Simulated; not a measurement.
# Hf4Ir2Y2, PBE0: a self-consistent calculation at fixed positions

Program: an electronic-structure code (development build), plane waves with its own PAW datasets. The cell is a known structure type with other elements put in, at an estimated volume. It was generated, and needn't be a real material.

## Input

Lengths are in Å, energies in eV and positions fractional. Keys for the starting density, mixing and convergence are left out.

```yaml
crystal:
  lattice:
    - [4.29334, 0.0, 0.0]
    - [2.14667, -5.222473, 0.0]
    - [0.0, 0.0, -6.880153]
  atoms:
    - { symbol: Hf, position: [0.356, 0.288, 0.944] }
    - { symbol: Hf, position: [0.644, 0.712, 0.444] }
    - { symbol: Hf, position: [0.644, 0.712, 0.056] }
    - { symbol: Hf, position: [0.356, 0.288, 0.556] }
    - { symbol: Ir, position: [0.791, 0.418, 0.75] }
    - { symbol: Ir, position: [0.209, 0.582, 0.25] }
    - { symbol: "Y", position: [0.072, 0.856, 0.75] }
    - { symbol: "Y", position: [0.928, 0.144, 0.25] }
kpoints:
  mp_grid: { grid: [3, 2, 2], shift: [0, 0, 0] }
magnetization:
  spin_polarized: false
scf:
  occupations: { method: fermi_dirac }
hamiltonian:
  pseudopotentials: { kind: paw }
  xc: pbe0
basis:
  ecutwfc: 420
```

## Result

The hybrid ran on the mesh above. Its free energy and density were then corrected to a 5×4×3 mesh, by adding the change that a PBE run showed between the two meshes.

- Free energy: -94449.2975 eV per cell, -11806.1622 eV per atom (its zero depends on the PAW datasets)
- Valence electrons: 160
- k-points at the start of the run: 8
- Spin: not polarised

Electrons near each atom are the smooth valence density's integral over a sphere (radii in Å: Hf 1.40, Ir 1.40, Y 1.40). The spheres may overlap, only waves up to 11 Å⁻¹ are summed, and the values aren't ionic charges.

| Atom | Electrons |
|---|---|
| Hf 1 | 24.38 |
| Hf 2 | 24.38 |
| Hf 3 | 24.38 |
| Hf 4 | 24.38 |
| Ir 5 | 16.53 |
| Ir 6 | 16.53 |
| Y 7 | 9.03 |
| Y 8 | 9.03 |

Long-wave Fourier components of the smooth valence density, as its integral over the cell times exp(-iG·r), in electrons:

| h k l | d, Å | Re | Im |
|---|---|---|---|
| 0 1 0 | 5.223 | -35.6 | 0.00 |
| 0 1 1 | 4.160 | 29.1 | 0.00 |
| 0 1 -1 | 4.160 | -29.1 | 0.00 |
| 1 0 0 | 3.971 | -31.4 | 0.00 |
| 1 1 0 | 3.971 | -31.3 | 0.00 |
| 0 0 2 | 3.440 | 22.8 | 0.00 |
| 1 0 1 | 3.439 | 3.97 | 0.00 |
| 1 0 -1 | 3.439 | -3.97 | 0.00 |
| 1 1 1 | 3.439 | -3.99 | 0.00 |
| 1 1 -1 | 3.439 | 3.99 | 0.00 |
| 0 1 2 | 2.873 | -1.80 | 0.00 |
| 0 1 -2 | 2.873 | -1.80 | 0.00 |
| 1 2 0 | 2.704 | 48.3 | 0.00 |
| 1 -1 0 | 2.704 | 48.3 | 0.00 |

This state isn't known to be the ground state.
